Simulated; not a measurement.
# Ag2Co2ReC, a composed functional +U: a self-consistent calculation at fixed positions

Program: an electronic-structure code (development build), plane waves with its own PAW datasets. The cell is a known structure type with other elements put in, then strained and with its atoms displaced. It was generated, and needn't be a real material.

## Input

Lengths are in Å, energies in eV and positions fractional. Keys for the starting density, mixing and convergence are left out.

```yaml
crystal:
  lattice:
    - [-1.870756, 2.818497, 4.100417]
    - [3.79059, 0.038965, -0.004112]
    - [1.928615, 2.847197, -4.09328]
  atoms:
    - { symbol: Ag, position: [0.191159, 0.705125, 0.815899] }
    - { symbol: Ag, position: [0.800491, 0.264511, 0.197211] }
    - { symbol: Co, position: [0.288604, 0.03207, 0.291654] }
    - { symbol: Co, position: [0.725795, 0.993438, 0.703156] }
    - { symbol: Re, position: [0.507949, 0.48997, 0.518057] }
    - { symbol: C, position: [0.991274, 0.005117, 0.004727] }
kpoints:
  mp_grid: { grid: [4, 5, 4], shift: [0.0, 0.0, 0.0] }
magnetization:
  spin_polarized: false
scf:
  occupations: { method: fermi_dirac }
  lower_state_search: "off"
hamiltonian:
  pseudopotentials: { kind: paw }
  xc:
    exchange: { pbe: { weight: 1.0, kappa: 1.192, mu: 0.2084 } }
    correlation: { pbe: { weight: 1.0, beta: 0.0543 } }
  hubbard:
    projectors: all-electron-ortho-atomic
    sites: [{ species: Co, l: d, u_eff: 4.11 }]
basis:
  ecutwfc: 420
```

## Result

- Free energy: -36544.4997 eV per cell, -6090.7499 eV per atom (its zero depends on the PAW datasets)
- Energy extrapolated to zero smearing: -36544.3978 eV per cell
- Valence electrons: 91
- k-points at the start of the run: 42
- Spin: not polarised

Electrons near each atom are the smooth valence density's integral over a sphere (radii in Å: Ag 1.40, Co 1.39, Re 1.40, C 1.06). The spheres may overlap, only waves up to 11 Å⁻¹ are summed, and the values aren't ionic charges.

| Atom | Electrons |
|---|---|
| Ag 1 | 17.97 |
| Ag 2 | 18.03 |
| Co 3 | 17.92 |
| Co 4 | 18.15 |
| Re 5 | 13.87 |
| C 6 | 4.25 |

Eigenvalues of the Hubbard occupation matrices (for one spin):

- Co 3 3d: 0.67 0.79 0.81 0.82 0.88
- Co 4 3d: 0.69 0.78 0.81 0.81 0.88

Long-wave Fourier components of the smooth valence density, as its integral over the cell times exp(-iG·r), in electrons:

| h k l | d, Å | Re | Im |
|---|---|---|---|
| 1 0 0 | 4.664 | -3.45 | 1.29 |
| 0 0 1 | 4.653 | -4.86 | 0.59 |
| 1 0 -1 | 4.095 | 19.4 | -2.38 |
| 1 -1 -1 | 3.442 | 5.80 | 1.22 |
| 0 1 0 | 3.437 | 14.9 | -3.29 |
| 0 1 1 | 3.180 | -24.8 | -1.33 |
| 1 -1 0 | 3.121 | -16.7 | 0.95 |
| 1 0 1 | 2.832 | 12.0 | -0.92 |
| 1 -1 -2 | 2.512 | 11.3 | 1.12 |
| 1 1 0 | 2.511 | 19.9 | 3.30 |
| 2 -1 -1 | 2.486 | 22.2 | -0.07 |
| 0 1 -1 | 2.478 | 22.7 | 3.94 |
| 2 0 -1 | 2.462 | -25.8 | -1.31 |
| 1 0 -2 | 2.457 | -31.2 | -2.38 |

This state isn't known to be the ground state.
